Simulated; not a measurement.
# Yb2Au6, a composed functional +U: a self-consistent calculation at fixed positions

Program: an electronic-structure code (development build), plane waves with its own PAW datasets. The cell matches entry 1510516 of the Crystallography Open Database, at 1.012 times its volume per atom.

## Input

Lengths are in Å, energies in eV and positions fractional. Keys for the starting density, mixing and convergence are left out.

```yaml
crystal:
  lattice:
    - [6.00292136, 0.0, 0.0]
    - [0.0, 4.94688904, 0.0]
    - [0.0, 0.0, 5.09646016]
  atoms:
    - { symbol: Yb, position: [0.0, 0.0, 0.655] }
    - { symbol: Yb, position: [0.5, 0.5, 0.345] }
    - { symbol: Au, position: [0.25, 0.0, 0.155] }
    - { symbol: Au, position: [0.75, 0.0, 0.155] }
    - { symbol: Au, position: [0.75, 0.5, 0.845] }
    - { symbol: Au, position: [0.25, 0.5, 0.845] }
    - { symbol: Au, position: [0.0, 0.5, 0.345] }
    - { symbol: Au, position: [0.5, 0.0, 0.655] }
kpoints:
  mp_grid: { grid: [3, 4, 4], shift: [0.0, 0.5, 0.0] }
magnetization:
  spin_polarized: false
scf:
  occupations: { method: methfessel_paxton, width: 0.0245 }
hamiltonian:
  pseudopotentials: { kind: paw }
  xc: { exchange: r2scan, correlation: pbesol }
  hubbard: { projectors: atomic, sites: [{ species: Yb, l: f, u_eff: 5.13 }] }
basis:
  ecutwfc: 500
```

## Result

- Free energy: -106703.6722 eV per cell, -13337.9590 eV per atom (its zero depends on the PAW datasets)
- Energy extrapolated to zero smearing: -106703.6720 eV per cell
- Valence electrons: 162
- k-points at the start of the run: 12
- Spin: not polarised

Electrons near each atom are the smooth valence density's integral over a sphere (radii in Å: Yb 1.40, Au 1.40). The spheres may overlap, only waves up to 11 Å⁻¹ are summed, and the values aren't ionic charges.

| Atom | Electrons |
|---|---|
| Yb 1 | 22.27 |
| Yb 2 | 22.27 |
| Au 3 | 17.93 |
| Au 4 | 17.93 |
| Au 5 | 17.93 |
| Au 6 | 17.93 |
| Au 7 | 17.93 |
| Au 8 | 17.93 |

Eigenvalues of the Hubbard occupation matrices (for one spin):

- Yb 1 4f: 0.99 0.99 0.99 0.99 0.99 0.99 0.99
- Yb 2 4f: 0.99 0.99 0.99 0.99 0.99 0.99 0.99

Long-wave Fourier components of the smooth valence density, as its integral over the cell times exp(-iG·r), in electrons:

| h k l | d, Å | Re | Im |
|---|---|---|---|
| 0 0 1 | 5.096 | -5.30 | 0.00 |
| 1 0 1 | 3.885 | 0.00 | 7.74 |
| 1 0 -1 | 3.885 | 0.00 | -7.74 |
| 1 1 0 | 3.818 | 9.36 | 0.00 |
| 1 -1 0 | 3.818 | 9.36 | 0.00 |
| 0 1 1 | 3.550 | 0.00 | 7.67 |
| 0 1 -1 | 3.550 | 0.00 | -7.67 |
| 1 1 1 | 3.055 | -5.31 | 0.00 |
| 1 1 -1 | 3.055 | -5.31 | 0.00 |
| 1 -1 1 | 3.055 | -5.31 | 0.00 |
| 1 -1 -1 | 3.055 | -5.31 | 0.00 |
| 2 0 0 | 3.002 | 9.61 | 0.00 |
| 2 0 1 | 2.586 | -51.1 | 0.00 |
| 2 0 -1 | 2.586 | -51.1 | 0.00 |

This state isn't known to be the ground state.
